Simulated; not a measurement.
# Cu2Cr2Se4, PBE +U: a self-consistent calculation at fixed positions

Program: an electronic-structure code (development build), plane waves with its own PAW datasets. The cell is a known structure type with other elements put in, at an estimated volume. It was generated, and needn't be a real material.

## Input

Lengths are in Å, energies in eV and positions fractional. Keys for the starting density, mixing and convergence are left out.

```yaml
crystal:
  lattice:
    - [0.0, 5.576216, 0.0]
    - [5.576216, 0.0, 0.0]
    - [2.788108, 2.788108, -5.495975]
  atoms:
    - { symbol: Cu, position: [0.0, 0.0, 0.0], spin: 1.0 }
    - { symbol: Cu, position: [0.75, 0.25, 0.5], spin: 1.0 }
    - { symbol: Cr, position: [0.5, 0.5, 0.0], spin: 3.0 }
    - { symbol: Cr, position: [0.25, 0.75, 0.5], spin: 3.0 }
    - { symbol: Se, position: [0.375, 0.3779, 0.75] }
    - { symbol: Se, position: [0.6221, 0.125, 0.25] }
    - { symbol: Se, position: [0.875, 0.8721, 0.75] }
    - { symbol: Se, position: [0.1279, 0.625, 0.25] }
kpoints:
  mp_grid: { grid: [4, 4, 4], shift: [0.0, 0.0, 0.0] }
magnetization:
  spin_polarized: true
scf:
  occupations: { method: fermi_dirac }
hamiltonian:
  pseudopotentials: { kind: paw }
  xc: pbe
  hubbard:
    projectors: all-electron-ortho-atomic
    sites:
      - { species: Cr, l: d, u_eff: 3.19 }
      - { species: Cu, l: d, u_eff: 3.37 }
    double_counting: amf
basis:
  ecutwfc: 420
```

## Result

- Free energy: -41885.3457 eV per cell, -5235.6682 eV per atom (its zero depends on the PAW datasets)
- Energy extrapolated to zero smearing: -41885.3025 eV per cell
- Valence electrons: 130
- k-points at the start of the run: 36 (the crystal's symmetry wasn't imposed)
- Spin: collinear
- Total spin moment of the cell: about 1.9 μB

Electrons near each atom are the smooth valence density's integral over a sphere (radii in Å: Cu 1.40, Cr 1.40, Se 1.40). The spheres may overlap, only waves up to 11 Å⁻¹ are summed, and the values aren't ionic charges. The spin moments are the program's own, from other spheres that don't overlap.

| Atom | Electrons | Spin moment, μB |
|---|---|---|
| Cu 1 | 18.56 | 0.09 |
| Cu 2 | 18.56 | 0.09 |
| Cr 3 | 13.31 | 0.54 |
| Cr 4 | 13.31 | 0.54 |
| Se 5 | 15.21 | 0.07 |
| Se 6 | 15.21 | 0.07 |
| Se 7 | 15.21 | 0.07 |
| Se 8 | 15.21 | 0.07 |

Long-wave Fourier components of the smooth valence density, as its integral over the cell times exp(-iG·r), in electrons:

| h k l | d, Å | Re | Im |
|---|---|---|---|
| 0 1 0 | 4.973 | 4.91 | -4.93 |
| 0 1 1 | 4.973 | 4.93 | 4.88 |
| 1 0 0 | 4.973 | 4.93 | 4.91 |
| 1 0 1 | 4.973 | 4.88 | -4.93 |
| 1 1 0 | 3.204 | 49.3 | 45.4 |
| 1 1 2 | 3.204 | 49.4 | -45.3 |
| 1 -1 1 | 3.204 | 49.3 | 45.4 |
| 1 -1 -1 | 3.204 | 49.3 | -45.4 |
| 0 1 2 | 3.062 | 5.48 | -5.54 |
| 0 1 -1 | 3.062 | 5.55 | 5.56 |
| 1 0 2 | 3.062 | 5.54 | 5.48 |
| 1 0 -1 | 3.062 | 5.56 | -5.55 |
| 0 2 1 | 2.788 | 4.49 | 0.05 |
| 2 0 1 | 2.788 | 4.49 | 0.05 |

This state isn't known to be the ground state.
